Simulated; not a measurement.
# Pb2Hg4, a composed functional: a self-consistent calculation at fixed positions

Program: an electronic-structure code (development build), plane waves with its own PAW datasets. The cell is a known structure type with other elements put in, at an estimated volume. It was generated, and needn't be a real material.

## Input

Lengths are in Å, energies in eV and positions fractional. Keys for the starting density, mixing and convergence are left out.

```yaml
crystal:
  lattice:
    - [5.713621, 0.0, 0.0]
    - [0.0, 5.713621, 0.0]
    - [0.0, 0.0, 5.713621]
  atoms:
    - { symbol: Pb, position: [0.0, 0.0, 0.0] }
    - { symbol: Pb, position: [0.5, 0.5, 0.5] }
    - { symbol: Hg, position: [0.25, 0.25, 0.25] }
    - { symbol: Hg, position: [0.25, 0.75, 0.75] }
    - { symbol: Hg, position: [0.75, 0.75, 0.25] }
    - { symbol: Hg, position: [0.75, 0.25, 0.75] }
kpoints:
  mp_grid: { grid: [2, 2, 2], shift: [0, 0, 0] }
magnetization:
  spin_polarized: false
scf:
  occupations: { method: methfessel_paxton, width: 0.1 }
hamiltonian:
  pseudopotentials: { kind: paw }
  xc: { exchange: pbe, correlation: pbe, exx: { coeff: 0.44 } }
basis:
  ecutwfc: 420
```

## Result

The hybrid ran on the mesh above. Its free energy and density were then corrected to a 3×3×3 mesh, by adding the change that a PBE run showed between the two meshes.

- Free energy: -79066.9080 eV per cell, -13177.8180 eV per atom (its zero depends on the PAW datasets)
- Valence electrons: 108
- k-points at the start of the run: 4
- Spin: not polarised

Electrons near each atom are the smooth valence density's integral over a sphere (radii in Å: Pb 1.40, Hg 1.40). The spheres may overlap, only waves up to 11 Å⁻¹ are summed, and the values aren't ionic charges.

| Atom | Electrons |
|---|---|
| Pb 1 | 12.69 |
| Pb 2 | 12.69 |
| Hg 3 | 18.82 |
| Hg 4 | 18.82 |
| Hg 5 | 18.82 |
| Hg 6 | 18.82 |

Long-wave Fourier components of the smooth valence density, as its integral over the cell times exp(-iG·r), in electrons:

| h k l | d, Å | Re | Im |
|---|---|---|---|
| 0 1 1 | 4.040 | 19.5 | 0.00 |
| 0 1 -1 | 4.040 | 19.5 | 0.00 |
| 1 0 1 | 4.040 | 19.5 | 0.00 |
| 1 0 -1 | 4.040 | 19.5 | 0.00 |
| 1 1 0 | 4.040 | 19.5 | 0.00 |
| 1 -1 0 | 4.040 | 19.5 | 0.00 |
| 1 1 1 | 3.299 | 0.00 | 53.8 |
| 1 1 -1 | 3.299 | 0.00 | -53.8 |
| 1 -1 1 | 3.299 | 0.00 | -53.8 |
| 1 -1 -1 | 3.299 | 0.00 | 53.8 |
| 0 0 2 | 2.857 | -33.8 | 0.00 |
| 0 2 0 | 2.857 | -33.8 | 0.00 |
| 2 0 0 | 2.857 | -33.8 | 0.00 |
| 1 1 2 | 2.333 | 10.8 | 0.00 |

This state isn't known to be the ground state.
